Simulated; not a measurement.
# Tb4O8, a composed functional: a self-consistent calculation at fixed positions

Program: an electronic-structure code (development build), plane waves with its own PAW datasets. The cell is a known structure type with other elements put in, at an estimated volume. It was generated, and needn't be a real material.

## Input

Lengths are in Å, energies in eV and positions fractional. Keys for the starting density, mixing and convergence are left out.

```yaml
crystal:
  lattice:
    - [0.0, 5.012024, 0.0]
    - [6.055363, -2.506012, 0.0]
    - [1.670009, 0.0, -5.189639]
  atoms:
    - { symbol: Tb, position: [0.5, 0.5, 0.0] }
    - { symbol: Tb, position: [0.0, 0.5, 0.5] }
    - { symbol: Tb, position: [0.268, 0.0, 0.75] }
    - { symbol: Tb, position: [0.732, 0.0, 0.25] }
    - { symbol: O, position: [0.2417, 0.3574, 0.348] }
    - { symbol: O, position: [0.8843, 0.6426, 0.152] }
    - { symbol: O, position: [0.7583, 0.6426, 0.652] }
    - { symbol: O, position: [0.1157, 0.3574, 0.848] }
    - { symbol: O, position: [0.5093, 0.1866, 0.027] }
    - { symbol: O, position: [0.3227, 0.8134, 0.473] }
    - { symbol: O, position: [0.4907, 0.8134, 0.973] }
    - { symbol: O, position: [0.6773, 0.1866, 0.527] }
kpoints:
  mp_grid: { grid: [4, 3, 4], shift: [0.5, 0.5, 0.0] }
magnetization:
  spin_polarized: false
scf:
  occupations: { method: fermi_dirac, width: 0.0312 }
  lower_state_search: "off"
hamiltonian:
  pseudopotentials: { kind: paw }
  xc: { exchange: { pbe: 0.48, slater: 0.52 }, correlation: pbe }
basis:
  ecutwfc: 420
```

## Result

- Free energy: -43627.5105 eV per cell, -3635.6259 eV per atom (its zero depends on the PAW datasets)
- Energy extrapolated to zero smearing: -43627.3156 eV per cell
- Valence electrons: 124
- k-points at the start of the run: 24
- Spin: not polarised

Electrons near each atom are the smooth valence density's integral over a sphere (radii in Å: Tb 1.40, O 0.95). The spheres may overlap, only waves up to 11 Å⁻¹ are summed, and the values aren't ionic charges.

| Atom | Electrons |
|---|---|
| Tb 1 | 17.78 |
| Tb 2 | 17.78 |
| Tb 3 | 17.05 |
| Tb 4 | 17.05 |
| O 5 | 5.60 |
| O 6 | 5.60 |
| O 7 | 5.60 |
| O 8 | 5.60 |
| O 9 | 5.66 |
| O 10 | 5.66 |
| O 11 | 5.66 |
| O 12 | 5.66 |

Long-wave Fourier components of the smooth valence density, as the integral over the cell of the density times exp(-iG·r), in electrons:

| h k l | d, Å | Re | Im |
|---|---|---|---|
| 0 1 0 | 5.764 | -5.50 | 0.00 |
| 1 0 0 | 4.596 | -10.3 | 0.00 |
| 1 -1 0 | 4.596 | -10.3 | 0.00 |
| 1 0 1 | 3.671 | -5.81 | 0.00 |
| 1 -1 -1 | 3.671 | 5.81 | 0.00 |
| 1 0 -1 | 3.249 | -46.4 | 0.00 |
| 1 -1 1 | 3.249 | 46.4 | 0.00 |
| 1 1 0 | 3.050 | -16.1 | 0.00 |
| 1 -2 0 | 3.050 | -16.1 | 0.00 |
| 1 1 1 | 2.963 | 41.8 | 0.00 |
| 1 -2 -1 | 2.963 | -41.8 | 0.00 |
| 0 2 0 | 2.882 | 28.8 | 0.00 |
| 0 1 2 | 2.695 | -25.9 | 0.00 |
| 0 0 2 | 2.595 | 9.67 | 0.00 |

This state isn't known to be the ground state. Spin polarisation was switched off, and a magnetic state may lie much lower.
